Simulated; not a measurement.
# Zn2C2F6, PBE: a self-consistent calculation at fixed positions

Program: an electronic-structure code (development build), plane waves with its own PAW datasets. The cell is a known structure type with other elements put in, then strained and with its atoms displaced. It was generated, and needn't be a real material.

## Input

Lengths are in Å, energies in eV and positions fractional. Keys for the starting density, mixing and convergence are left out.

```yaml
crystal:
  lattice:
    - [4.85531, -0.056313, 0.001617]
    - [-2.476424, 4.303445, -0.050581]
    - [-2.44217, 1.391389, 5.289396]
  atoms:
    - { symbol: Zn, position: [0.005795, 0.993135, 0.993012] }
    - { symbol: Zn, position: [0.51205, 0.51387, 0.506517] }
    - { symbol: C, position: [0.261076, 0.767113, 0.725826] }
    - { symbol: C, position: [0.776695, 0.248635, 0.265711] }
    - { symbol: F, position: [0.501159, 0.735011, 0.728238] }
    - { symbol: F, position: [0.220702, 0.033433, 0.770012] }
    - { symbol: F, position: [0.037253, 0.488487, 0.763773] }
    - { symbol: F, position: [0.442461, 0.243939, 0.25065] }
    - { symbol: F, position: [0.736274, 0.997204, 0.240435] }
    - { symbol: F, position: [0.025947, 0.550051, 0.253157] }
kpoints:
  mp_grid: { grid: [5, 4, 4], shift: [0.0, 0.0, 0.0] }
magnetization:
  spin_polarized: false
scf:
  occupations: { method: fermi_dirac }
  lower_state_search: "off"
hamiltonian:
  pseudopotentials: { kind: paw }
  xc: pbe
basis:
  ecutwfc: 420
```

## Result

- Free energy: -11969.9891 eV per cell, -1196.9989 eV per atom (its zero depends on the PAW datasets)
- Energy extrapolated to zero smearing: -11969.9133 eV per cell
- Valence electrons: 74
- k-points at the start of the run: 42
- Spin: not polarised

Electrons near each atom are the smooth valence density's integral over a sphere (radii in Å: Zn 1.40, C 1.06, F 0.96). The spheres may overlap, only waves up to 11 Å⁻¹ are summed, and the values aren't ionic charges.

| Atom | Electrons |
|---|---|
| Zn 1 | 11.41 |
| Zn 2 | 11.20 |
| C 3 | 5.78 |
| C 4 | 5.40 |
| F 5 | 7.00 |
| F 6 | 6.75 |
| F 7 | 6.98 |
| F 8 | 6.71 |
| F 9 | 6.99 |
| F 10 | 6.85 |

Long-wave Fourier components of the smooth valence density, as its integral over the cell times exp(-iG·r), in electrons:

| h k l | d, Å | Re | Im |
|---|---|---|---|
| 0 0 1 | 5.306 | -0.34 | 0.76 |
| 0 1 0 | 4.152 | 0.33 | 1.38 |
| 1 -1 -1 | 4.106 | 2.73 | -4.22 |
| 1 0 0 | 4.032 | 1.01 | -4.03 |
| 1 -1 0 | 3.777 | 6.53 | 1.09 |
| 0 1 1 | 3.729 | 6.03 | -2.33 |
| 1 0 -1 | 3.718 | 4.95 | -1.99 |
| 0 1 -1 | 2.947 | 28.5 | -0.65 |
| 1 -1 -2 | 2.892 | 23.5 | -1.64 |
| 1 0 1 | 2.866 | 30.1 | -0.55 |
| 0 0 2 | 2.653 | -16.7 | 0.23 |
| 1 -1 1 | 2.565 | -1.43 | 0.52 |
| 1 0 -2 | 2.546 | -1.78 | -0.16 |
| 0 1 2 | 2.525 | 2.77 | 1.89 |

This state isn't known to be the ground state.
